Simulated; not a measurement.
# Ni3Al2Tb3, PBE: a self-consistent calculation at fixed positions

Program: an electronic-structure code (development build), plane waves with its own PAW datasets. The cell is a crystal's, with a point defect. It was generated, and needn't be a real material.

## Input

Lengths are in Å, energies in eV and positions fractional. Keys for the starting density, mixing and convergence are left out.

```yaml
crystal:
  lattice:
    - [7.162803, -0.085277, -0.139209]
    - [-3.655254, 6.047594, -0.033917]
    - [-0.080203, -0.068869, 3.93273]
  atoms:
    - { symbol: Ni, position: [0.032124, 0.000599, 0.484619] }
    - { symbol: Al, position: [0.750443, 0.737103, 0.039098] }
    - { symbol: Al, position: [0.025294, 0.25863, 0.001341] }
    - { symbol: Ni, position: [0.32798, 0.672683, 0.979623] }
    - { symbol: Ni, position: [0.663907, 0.330036, 0.015446] }
    - { symbol: Tb, position: [0.542273, 0.002004, 0.518526] }
    - { symbol: Tb, position: [0.473399, 0.465659, 0.495722] }
    - { symbol: Tb, position: [0.014936, 0.520031, 0.525414] }
kpoints:
  mp_grid: { grid: [3, 3, 5], shift: [0.5, 0.0, 0.0] }
magnetization:
  spin_polarized: false
scf:
  occupations: { method: fermi_dirac }
  lower_state_search: "off"
hamiltonian:
  pseudopotentials: { kind: paw }
  xc: pbe
basis:
  ecutwfc: 420
```

## Result

- Free energy: -48410.9998 eV per cell, -6051.3750 eV per atom (its zero depends on the PAW datasets)
- Energy extrapolated to zero smearing: -48409.7881 eV per cell
- Valence electrons: 117
- k-points at the start of the run: 23
- Spin: not polarised

Electrons near each atom are the smooth valence density's integral over a sphere (radii in Å: Ni 1.38, Al 1.40, Tb 1.40). The spheres may overlap, only waves up to 11 Å⁻¹ are summed, and the values aren't ionic charges.

| Atom | Electrons |
|---|---|
| Ni 1 | 17.30 |
| Al 2 | 2.11 |
| Al 3 | 2.13 |
| Ni 4 | 17.67 |
| Ni 5 | 17.59 |
| Tb 6 | 16.90 |
| Tb 7 | 17.01 |
| Tb 8 | 17.07 |

Long-wave Fourier components of the smooth valence density, as its integral over the cell times exp(-iG·r), in electrons:

| h k l | d, Å | Re | Im |
|---|---|---|---|
| 1 -1 0 | 6.216 | -15.1 | 0.82 |
| 1 0 0 | 6.080 | -13.7 | -2.00 |
| 0 1 0 | 6.001 | -15.4 | -1.60 |
| 0 0 1 | 3.929 | -23.8 | 2.14 |
| 2 -1 0 | 3.578 | 28.4 | -9.34 |
| 1 -2 0 | 3.530 | 30.1 | 6.00 |
| 1 1 0 | 3.455 | 29.2 | 7.66 |
| 1 0 -1 | 3.381 | -17.7 | 3.64 |
| 1 -1 -1 | 3.346 | -13.0 | 6.34 |
| 0 1 -1 | 3.342 | -12.8 | 3.16 |
| 1 -1 1 | 3.296 | -19.7 | -4.97 |
| 0 1 1 | 3.235 | -18.5 | -0.39 |
| 1 0 1 | 3.224 | -12.7 | 2.26 |
| 2 -2 0 | 3.108 | 35.0 | -12.4 |

This state isn't known to be the ground state.
